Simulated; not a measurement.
# FCl6, PBE: a self-consistent calculation at fixed positions

Program: an electronic-structure code (development build), plane waves with its own PAW datasets. The cell is a known structure type with other elements put in, then strained and with its atoms displaced. It was generated, and needn't be a real material.

## Input

Lengths are in Å, energies in eV and positions fractional. Keys for the starting density, mixing and convergence are left out.

```yaml
crystal:
  lattice:
    - [2.936168, 5.137651, -0.028794]
    - [-2.978452, 5.162064, 0.072092]
    - [-3.056494, 1.751652, 5.533636]
  atoms:
    - { symbol: F, position: [0.998815, 0.011634, 0.005179] }
    - { symbol: Cl, position: [0.362928, 0.860005, 0.23018] }
    - { symbol: Cl, position: [0.778503, 0.13651, 0.236944] }
    - { symbol: Cl, position: [0.075505, 0.55237, 0.229085] }
    - { symbol: Cl, position: [0.622391, 0.157682, 0.760988] }
    - { symbol: Cl, position: [0.221952, 0.854748, 0.758716] }
    - { symbol: Cl, position: [0.916632, 0.463319, 0.754354] }
kpoints:
  mp_grid: { grid: [4, 4, 4], shift: [0.0, 0.5, 0.0] }
magnetization:
  spin_polarized: false
scf:
  occupations: { method: fermi_dirac }
  lower_state_search: "off"
hamiltonian:
  pseudopotentials: { kind: paw }
  xc: pbe
basis:
  ecutwfc: 420
```

## Result

- Free energy: -7275.9390 eV per cell, -1039.4199 eV per atom (its zero depends on the PAW datasets)
- Energy extrapolated to zero smearing: -7275.7453 eV per cell
- Valence electrons: 49
- k-points at the start of the run: 32
- Spin: not polarised

Electrons near each atom are the smooth valence density's integral over a sphere (radii in Å: F 0.96, Cl 1.28). The spheres may overlap, only waves up to 11 Å⁻¹ are summed, and the values aren't ionic charges.

| Atom | Electrons |
|---|---|
| F 1 | 6.51 |
| Cl 2 | 5.90 |
| Cl 3 | 5.89 |
| Cl 4 | 5.89 |
| Cl 5 | 5.88 |
| Cl 6 | 5.87 |
| Cl 7 | 5.89 |

Long-wave Fourier components of the smooth valence density, as its integral over the cell times exp(-iG·r), in electrons:

| h k l | d, Å | Re | Im |
|---|---|---|---|
| 0 0 1 | 5.473 | 9.09 | -0.08 |
| 0 1 1 | 4.957 | 9.63 | -1.20 |
| 1 1 0 | 4.902 | 9.77 | 0.01 |
| 1 0 0 | 4.844 | 10.0 | -0.08 |
| 1 0 -1 | 4.388 | 8.25 | 0.38 |
| 1 1 1 | 4.379 | 8.15 | -0.35 |
| 0 1 0 | 4.295 | 8.48 | -0.12 |
| 0 1 2 | 3.263 | 3.96 | -0.62 |
| 1 1 -1 | 3.197 | 3.84 | -0.06 |
| 1 0 1 | 3.162 | 3.74 | -0.68 |
| 1 2 1 | 2.979 | -4.83 | -0.77 |
| 2 1 0 | 2.958 | -4.47 | -0.56 |
| 1 -1 -1 | 2.956 | -3.55 | 0.66 |
| 1 0 -2 | 2.795 | 3.18 | 0.70 |

This state isn't known to be the ground state.
